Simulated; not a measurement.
# Ge2Se2Br2, a composed functional: a self-consistent calculation at fixed positions

Program: an electronic-structure code (development build), plane waves with its own PAW datasets. The cell is a known structure type with other elements put in, at an estimated volume. It was generated, and needn't be a real material.

## Input

Lengths are in Å, energies in eV and positions fractional. Keys for the starting density, mixing and convergence are left out.

```yaml
crystal:
  lattice:
    - [3.988375, 0.0, 0.0]
    - [0.0, 3.988375, 0.0]
    - [0.0, 0.0, 8.691502]
  atoms:
    - { symbol: Ge, position: [0.0, 0.5, 0.632] }
    - { symbol: Ge, position: [0.5, 0.0, 0.368] }
    - { symbol: Se, position: [0.0, 0.0, 0.0] }
    - { symbol: Se, position: [0.5, 0.5, 0.0] }
    - { symbol: Br, position: [0.0, 0.5, 0.2888] }
    - { symbol: Br, position: [0.5, 0.0, 0.7112] }
kpoints:
  mp_grid: { grid: [3, 3, 1], shift: [0, 0, 0] }
magnetization:
  spin_polarized: false
scf:
  occupations: { method: fermi_dirac }
hamiltonian:
  pseudopotentials: { kind: paw }
  xc:
    exchange: pbe
    correlation: pbe
    exx: { coeff: 0.467, omega: 0.335 }
total_charge: 1
basis:
  ecutwfc: 420
```

## Result

The hybrid ran on the mesh above. Its free energy and density were then corrected to a 5×5×2 mesh, by adding the change that a PBE run showed between the two meshes.

- Free energy: -25114.7090 eV per cell, -4185.7848 eV per atom (its zero depends on the PAW datasets)
- Valence electrons: 73
- k-points at the start of the run: 3
- Spin: not polarised

Electrons near each atom are the smooth valence density's integral over a sphere (radii in Å: Ge 1.40, Se 1.40, Br 1.40). The spheres may overlap, only waves up to 11 Å⁻¹ are summed, and the values aren't ionic charges.

| Atom | Electrons |
|---|---|
| Ge 1 | 12.18 |
| Ge 2 | 12.18 |
| Se 3 | 14.65 |
| Se 4 | 14.65 |
| Br 5 | 5.95 |
| Br 6 | 5.95 |

Long-wave Fourier components of the smooth valence density, as its integral over the cell times exp(-iG·r), in electrons:

| h k l | d, Å | Re | Im |
|---|---|---|---|
| 0 0 1 | 8.691 | 9.62 | 0.00 |
| 0 0 2 | 4.346 | 16.0 | 0.00 |
| 0 1 1 | 3.625 | 0.00 | -8.08 |
| 0 1 -1 | 3.625 | 0.00 | 8.08 |
| 1 0 1 | 3.625 | 0.00 | 8.08 |
| 1 0 -1 | 3.625 | 0.00 | -8.08 |
| 0 1 2 | 2.938 | 0.00 | 16.1 |
| 0 1 -2 | 2.938 | 0.00 | -16.1 |
| 1 0 2 | 2.938 | 0.00 | -16.1 |
| 1 0 -2 | 2.938 | 0.00 | 16.1 |
| 0 0 3 | 2.897 | 39.2 | 0.00 |
| 1 1 0 | 2.820 | -2.42 | 0.00 |
| 1 -1 0 | 2.820 | -2.42 | 0.00 |
| 1 1 1 | 2.683 | 33.3 | 0.00 |

This state isn't known to be the ground state.
